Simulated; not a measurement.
# Li6AsK, a composed functional: a self-consistent calculation at fixed positions

Program: an electronic-structure code (development build), plane waves with its own PAW datasets. The cell is a known structure type with other elements put in, at an estimated volume. It was generated, and needn't be a real material.

## Input

Lengths are in Å, energies in eV and positions fractional. Keys for the starting density, mixing and convergence are left out.

```yaml
crystal:
  lattice:
    - [3.774509, 2.179214, 2.476298]
    - [-3.774509, 2.179214, 2.476298]
    - [0.0, -4.358429, 2.476298]
  atoms:
    - { symbol: Li, position: [0.269, 0.269, 0.918] }
    - { symbol: Li, position: [0.918, 0.269, 0.269] }
    - { symbol: Li, position: [0.269, 0.918, 0.269] }
    - { symbol: Li, position: [0.731, 0.731, 0.082] }
    - { symbol: Li, position: [0.082, 0.731, 0.731] }
    - { symbol: Li, position: [0.731, 0.082, 0.731] }
    - { symbol: As, position: [0.0, 0.0, 0.0] }
    - { symbol: K, position: [0.5, 0.5, 0.5] }
kpoints:
  mp_grid: { grid: [4, 4, 4], shift: [0.0, 0.0, 0.0] }
magnetization:
  spin_polarized: false
scf:
  occupations: { method: fermi_dirac }
  lower_state_search: "off"
hamiltonian:
  pseudopotentials: { kind: paw }
  xc: { exchange: { slater: 0.67, pbe: 0.33 }, correlation: pbesol }
basis:
  ecutwfc: 420
```

## Result

- Free energy: -7484.3571 eV per cell, -935.5446 eV per atom (its zero depends on the PAW datasets)
- Energy extrapolated to zero smearing: -7484.2981 eV per cell
- Valence electrons: 42
- k-points at the start of the run: 13
- Spin: not polarised

Electrons near each atom are the smooth valence density's integral over a sphere (radii in Å: Li 1.40, As 1.40, K 1.40). The spheres may overlap, only waves up to 11 Å⁻¹ are summed, and the values aren't ionic charges.

| Atom | Electrons |
|---|---|
| Li 1 | 3.57 |
| Li 2 | 3.57 |
| Li 3 | 3.57 |
| Li 4 | 3.57 |
| Li 5 | 3.57 |
| Li 6 | 3.57 |
| As 7 | 14.97 |
| K 8 | 7.96 |

Long-wave Fourier components of the smooth valence density, as its integral over the cell times exp(-iG·r), in electrons:

| h k l | d, Å | Re | Im |
|---|---|---|---|
| 0 1 0 | 4.908 | 9.13 | 0.00 |
| 1 0 0 | 4.908 | 9.13 | 0.00 |
| 0 0 1 | 4.908 | 9.13 | 0.00 |
| 0 1 -1 | 3.775 | 16.9 | 0.00 |
| 1 0 -1 | 3.775 | 16.9 | 0.00 |
| 1 -1 0 | 3.775 | 16.9 | 0.00 |
| 0 1 1 | 3.230 | 15.2 | 0.00 |
| 1 0 1 | 3.230 | 15.2 | 0.00 |
| 1 1 0 | 3.230 | 15.2 | 0.00 |
| 1 1 -1 | 2.992 | 8.90 | 0.00 |
| 1 -1 1 | 2.992 | 8.90 | 0.00 |
| 1 -1 -1 | 2.992 | 8.90 | 0.00 |
| 1 1 1 | 2.476 | -4.83 | 0.00 |
| 0 2 0 | 2.454 | 8.07 | 0.00 |

This state isn't known to be the ground state.
